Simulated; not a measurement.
# CaTiO3, PBE0: a self-consistent calculation at fixed positions

Program: an electronic-structure code (development build), plane waves with its own PAW datasets. The cell is strained, with displaced atoms. It was generated, and needn't be a real material.

## Input

Lengths are in Å, energies in eV and positions fractional. Keys for the starting density, mixing and convergence are left out.

```yaml
crystal:
  lattice:
    - [3.783341, 0.01495, -0.010185]
    - [0.01495, 3.818227, -0.016975]
    - [-0.010185, -0.016975, 3.753102]
  atoms:
    - { symbol: Ca, position: [0.007833, 0.991973, 0.994729], spin: 0.0 }
    - { symbol: Ti, position: [0.495397, 0.528897, 0.504761], spin: 1.0 }
    - { symbol: O, position: [0.515044, 0.512449, 0.997331], spin: 0.0 }
    - { symbol: O, position: [0.98549, 0.508583, 0.490147], spin: 0.0 }
    - { symbol: O, position: [0.507938, 0.996421, 0.519779], spin: 0.0 }
kpoints:
  mp_grid: { grid: [3, 3, 3], shift: [0, 0, 0] }
magnetization:
  spin_polarized: true
scf:
  occupations: { method: fermi_dirac }
hamiltonian:
  pseudopotentials: { kind: paw }
  xc: pbe0
basis:
  ecutwfc: 420
```

## Result

The hybrid ran on the mesh above. Its free energy and density were then corrected to a 5×5×5 mesh, by adding the change that a PBE run showed between the two meshes.

- Free energy: -6027.2795 eV per cell, -1205.4559 eV per atom (its zero depends on the PAW datasets)
- Valence electrons: 40
- k-points at the start of the run: 14
- Spin: collinear, with every site's spin moment under 0.01 μB

Electrons near each atom are the smooth valence density's integral over a sphere (radii in Å: Ca 1.40, Ti 1.40, O 0.95). The spheres may overlap, only waves up to 11 Å⁻¹ are summed, and the values aren't ionic charges.

| Atom | Electrons |
|---|---|
| Ca 1 | 8.37 |
| Ti 2 | 12.75 |
| O 3 | 5.85 |
| O 4 | 5.84 |
| O 5 | 5.85 |

Long-wave Fourier components of the smooth valence density, as its integral over the cell times exp(-iG·r), in electrons:

| h k l | d, Å | Re | Im |
|---|---|---|---|
| 0 1 0 | 3.818 | -6.73 | 2.67 |
| 1 0 0 | 3.783 | -6.83 | 0.64 |
| 0 0 1 | 3.753 | -6.76 | 0.88 |
| 1 1 0 | 2.698 | 7.23 | -1.77 |
| 0 1 -1 | 2.688 | 7.30 | -1.62 |
| 1 -1 0 | 2.677 | 7.19 | 0.49 |
| 1 0 -1 | 2.671 | 7.27 | 0.63 |
| 0 1 1 | 2.665 | 7.15 | -0.23 |
| 1 0 1 | 2.657 | 7.25 | -1.13 |
| 1 1 -1 | 2.201 | 9.14 | 0.14 |
| 1 -1 1 | 2.182 | 9.02 | -1.19 |
| 1 1 1 | 2.180 | 9.06 | 0.41 |
| 1 -1 -1 | 2.177 | 9.15 | -1.45 |
| 0 2 0 | 1.909 | 16.0 | -1.85 |

This state isn't known to be the ground state. A hybrid can settle in a wrong state on a partly filled d or f shell, so these values are doubtful.
